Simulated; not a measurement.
# Sr2SbMnO6, PBE +U: a self-consistent calculation at fixed positions

Program: an electronic-structure code (development build), plane waves with its own PAW datasets. The cell is strained, with displaced atoms. It was generated, and needn't be a real material.

## Input

Lengths are in Å, energies in eV and positions fractional. Keys for the starting density, mixing and convergence are left out.

```yaml
crystal:
  lattice:
    - [0.04411, 5.612085, -0.048468]
    - [5.668922, 0.04411, 0.088306]
    - [2.792284, 2.863352, -4.058078]
  atoms:
    - { symbol: Sr, position: [0.23782, 0.739008, 0.50043] }
    - { symbol: Sr, position: [0.750627, 0.241851, 0.49688] }
    - { symbol: Sb, position: [0.001844, 0.013153, 0.987121] }
    - { symbol: Mn, position: [0.494119, 0.476438, 0.025478] }
    - { symbol: O, position: [0.775745, 0.7712, 0.465344] }
    - { symbol: O, position: [0.232972, 0.243633, 0.528904] }
    - { symbol: O, position: [0.285748, 0.267784, 0.928377] }
    - { symbol: O, position: [0.281053, 0.797067, 0.940666] }
    - { symbol: O, position: [0.787953, 0.783028, 0.968615] }
    - { symbol: O, position: [0.804959, 0.281535, 0.928081] }
kpoints:
  mp_grid: { grid: [4, 4, 5], shift: [0.5, 0.5, 0.0] }
magnetization:
  spin_polarized: true
scf:
  occupations: { method: gaussian, width: 0.1451 }
hamiltonian:
  pseudopotentials: { kind: paw }
  xc: pbe
  hubbard: { projectors: atomic, sites: [{ species: Mn, l: d, u_eff: 4.65 }] }
basis:
  ecutwfc: 420
```

## Result

- Free energy: -20878.9885 eV per cell, -2087.8988 eV per atom (its zero depends on the PAW datasets)
- Energy extrapolated to zero smearing: -20878.9805 eV per cell
- Valence electrons: 86
- k-points at the start of the run: 40
- Spin: collinear
- Total spin moment of the cell: about 4.0 μB

Electrons near each atom are the smooth valence density's integral over a sphere (radii in Å: Sr 1.40, Sb 1.40, Mn 1.40, O 0.95). The spheres may overlap, only waves up to 11 Å⁻¹ are summed, and the values aren't ionic charges. The spin moments are the program's own, from other spheres that don't overlap.

| Atom | Electrons | Spin moment, μB |
|---|---|---|
| Sr 1 | 8.03 | 0.00 |
| Sr 2 | 8.03 | 0.00 |
| Sb 3 | 14.70 | 0.00 |
| Mn 4 | 14.24 | 3.80 |
| O 5 | 5.70 | -0.03 |
| O 6 | 5.79 | -0.08 |
| O 7 | 5.73 | -0.08 |
| O 8 | 5.71 | -0.10 |
| O 9 | 5.78 | -0.04 |
| O 10 | 5.80 | -0.07 |

Eigenvalues of the Hubbard occupation matrices (spin up; spin down):

- Mn 4 3d: 0.86 0.94 1.00 1.00 1.00; 0.07 0.08 0.08 0.19 0.22

Long-wave Fourier components of the smooth valence density, as the integral over the cell of the density times exp(-iG·r), in electrons:

| h k l | d, Å | Re | Im |
|---|---|---|---|
| 0 1 0 | 4.723 | 0.99 | -2.95 |
| 1 0 1 | 4.660 | 1.22 | 2.41 |
| 0 1 1 | 4.585 | 3.00 | 0.57 |
| 1 0 0 | 4.584 | 1.86 | -0.83 |
| 0 0 1 | 4.076 | 19.0 | 6.24 |
| 1 1 1 | 4.019 | 20.6 | -2.14 |
| 1 -1 0 | 3.955 | 20.3 | -0.57 |
| 1 -1 1 | 2.889 | 18.4 | -3.10 |
| 1 1 0 | 2.876 | 17.8 | 1.61 |
| 1 1 2 | 2.848 | 18.4 | 1.03 |
| 0 2 1 | 2.833 | 18.2 | 1.79 |
| 2 0 1 | 2.805 | 18.1 | 2.32 |
| 1 -1 -1 | 2.791 | 18.2 | 0.49 |
| 0 1 -1 | 2.481 | -3.83 | -3.59 |

This state isn't known to be the ground state.
